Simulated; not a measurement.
# BiAgCs2Br6, a composed functional: a self-consistent calculation at fixed positions

Program: an electronic-structure code (development build), plane waves with its own PAW datasets. The cell is strained, with displaced atoms. It was generated, and needn't be a real material.

## Input

Lengths are in Å, energies in eV and positions fractional. Keys for the starting density, mixing and convergence are left out.

```yaml
crystal:
  lattice:
    - [0.080714, 5.724627, 5.58059]
    - [5.716676, -0.013183, 5.674487]
    - [5.580775, 5.682624, 0.122718]
  atoms:
    - { symbol: Bi, position: [0.97352, 0.040455, 0.982395] }
    - { symbol: Ag, position: [0.472452, 0.512841, 0.532615] }
    - { symbol: Cs, position: [0.214086, 0.305195, 0.298143] }
    - { symbol: Cs, position: [0.771713, 0.777946, 0.75956] }
    - { symbol: Br, position: [0.267571, 0.731175, 0.222238] }
    - { symbol: Br, position: [0.242331, 0.786399, 0.703048] }
    - { symbol: Br, position: [0.773295, 0.281985, 0.711402] }
    - { symbol: Br, position: [0.792209, 0.264317, 0.179788] }
    - { symbol: Br, position: [0.263189, 0.22118, 0.749453] }
    - { symbol: Br, position: [0.75847, 0.756711, 0.260384] }
kpoints:
  mp_grid: { grid: [2, 2, 2], shift: [0, 0, 0] }
magnetization:
  spin_polarized: false
scf:
  occupations: { method: gaussian, width: 0.039 }
hamiltonian:
  pseudopotentials: { kind: paw }
  xc: { exchange: pbe, correlation: pbe, exx: { coeff: 0.201 } }
basis:
  ecutwfc: 420
```

## Result

The hybrid ran on the mesh above. Its free energy and density were then corrected to a 3×3×3 mesh, by adding the change that a PBE run showed between the two meshes.

- Free energy: -48055.5980 eV per cell, -4805.5598 eV per atom (its zero depends on the PAW datasets)
- Valence electrons: 94
- k-points at the start of the run: 8
- Spin: not polarised

Electrons near each atom are the smooth valence density's integral over a sphere (radii in Å: Bi 1.40, Ag 1.40, Cs 1.40, Br 1.40). The spheres may overlap, only waves up to 11 Å⁻¹ are summed, and the values aren't ionic charges.

| Atom | Electrons |
|---|---|
| Bi 1 | 12.80 |
| Ag 2 | 17.92 |
| Cs 3 | 6.70 |
| Cs 4 | 6.68 |
| Br 5 | 6.09 |
| Br 6 | 6.16 |
| Br 7 | 6.15 |
| Br 8 | 6.25 |
| Br 9 | 6.16 |
| Br 10 | 6.11 |

Long-wave Fourier components of the smooth valence density, as its integral over the cell times exp(-iG·r), in electrons:

| h k l | d, Å | Re | Im |
|---|---|---|---|
| 0 1 0 | 6.592 | -5.83 | -1.17 |
| 1 1 1 | 6.572 | -1.08 | 2.18 |
| 1 0 0 | 6.443 | -0.25 | -1.22 |
| 0 0 1 | 6.380 | -5.97 | 5.37 |
| 1 0 1 | 5.710 | 26.4 | 5.35 |
| 0 1 1 | 5.605 | 27.7 | -1.12 |
| 1 1 0 | 5.563 | 26.5 | -1.57 |
| 1 2 1 | 4.027 | 22.9 | -10.7 |
| 1 -1 0 | 4.020 | 23.6 | 9.72 |
| 2 1 1 | 3.995 | 24.6 | 1.17 |
| 1 1 2 | 3.980 | 24.1 | -14.9 |
| 0 1 -1 | 3.974 | 23.8 | -5.48 |
| 1 0 -1 | 3.874 | 24.0 | 9.18 |
| 1 -1 1 | 3.446 | -2.09 | 4.45 |

This state isn't known to be the ground state.
